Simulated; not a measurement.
# Br2Nd2, r2SCAN: a self-consistent calculation at fixed positions

Program: an electronic-structure code (development build), plane waves with its own PAW datasets. The cell is a known structure type with other elements put in, then strained and with its atoms displaced. It was generated, and needn't be a real material.

## Input

Lengths are in Å, energies in eV and positions fractional. Keys for the starting density, mixing and convergence are left out.

```yaml
crystal:
  lattice:
    - [3.963768, -0.003641, 0.00101]
    - [-1.985037, 3.277972, 0.005646]
    - [-1.980345, 1.112079, 9.935171]
  atoms:
    - { symbol: Br, position: [0.373292, 0.595656, 0.164839] }
    - { symbol: Br, position: [0.661328, 0.422818, 0.825524] }
    - { symbol: Nd, position: [0.036552, 0.714496, 0.624732] }
    - { symbol: Nd, position: [0.76143, 0.222168, 0.363] }
kpoints:
  mp_grid: { grid: [5, 6, 2], shift: [0.5, 0.0, 0.0] }
magnetization:
  spin_polarized: false
scf:
  occupations: { method: fermi_dirac }
hamiltonian:
  pseudopotentials: { kind: paw }
  xc: r2scan
basis:
  ecutwfc: 500
```

## Result

- Free energy: -20275.0326 eV per cell, -5068.7581 eV per atom (its zero depends on the PAW datasets)
- Energy extrapolated to zero smearing: -20274.6908 eV per cell
- Valence electrons: 42
- k-points at the start of the run: 32
- Spin: not polarised

Electrons near each atom are the smooth valence density's integral over a sphere (radii in Å: Br 1.40, Nd 1.40). The spheres may overlap, only waves up to 11 Å⁻¹ are summed, and the values aren't ionic charges.

| Atom | Electrons |
|---|---|
| Br 1 | 6.14 |
| Br 2 | 6.22 |
| Nd 3 | 11.65 |
| Nd 4 | 11.55 |

Long-wave Fourier components of the smooth valence density, as its integral over the cell times exp(-iG·r), in electrons:

| h k l | d, Å | Re | Im |
|---|---|---|---|
| 0 0 1 | 9.934 | -11.2 | -0.49 |
| 0 0 2 | 4.967 | -6.67 | -0.46 |
| 1 -1 -1 | 3.373 | -4.74 | 0.84 |
| 1 0 0 | 3.368 | 3.47 | 6.22 |
| 0 0 3 | 3.311 | 4.51 | 0.70 |
| 1 -1 0 | 3.308 | -9.36 | -4.81 |
| 1 0 -1 | 3.303 | -9.27 | -8.54 |
| 0 1 0 | 3.255 | -6.03 | 0.27 |
| 0 1 1 | 3.202 | -9.49 | -2.38 |
| 1 -1 -2 | 3.091 | 3.26 | 3.91 |
| 1 0 1 | 3.087 | -4.76 | 1.50 |
| 0 1 -1 | 2.995 | 4.74 | 2.02 |
| 1 -1 1 | 2.948 | 16.4 | 5.60 |
| 1 0 -2 | 2.943 | 13.0 | 3.74 |

This state isn't known to be the ground state.
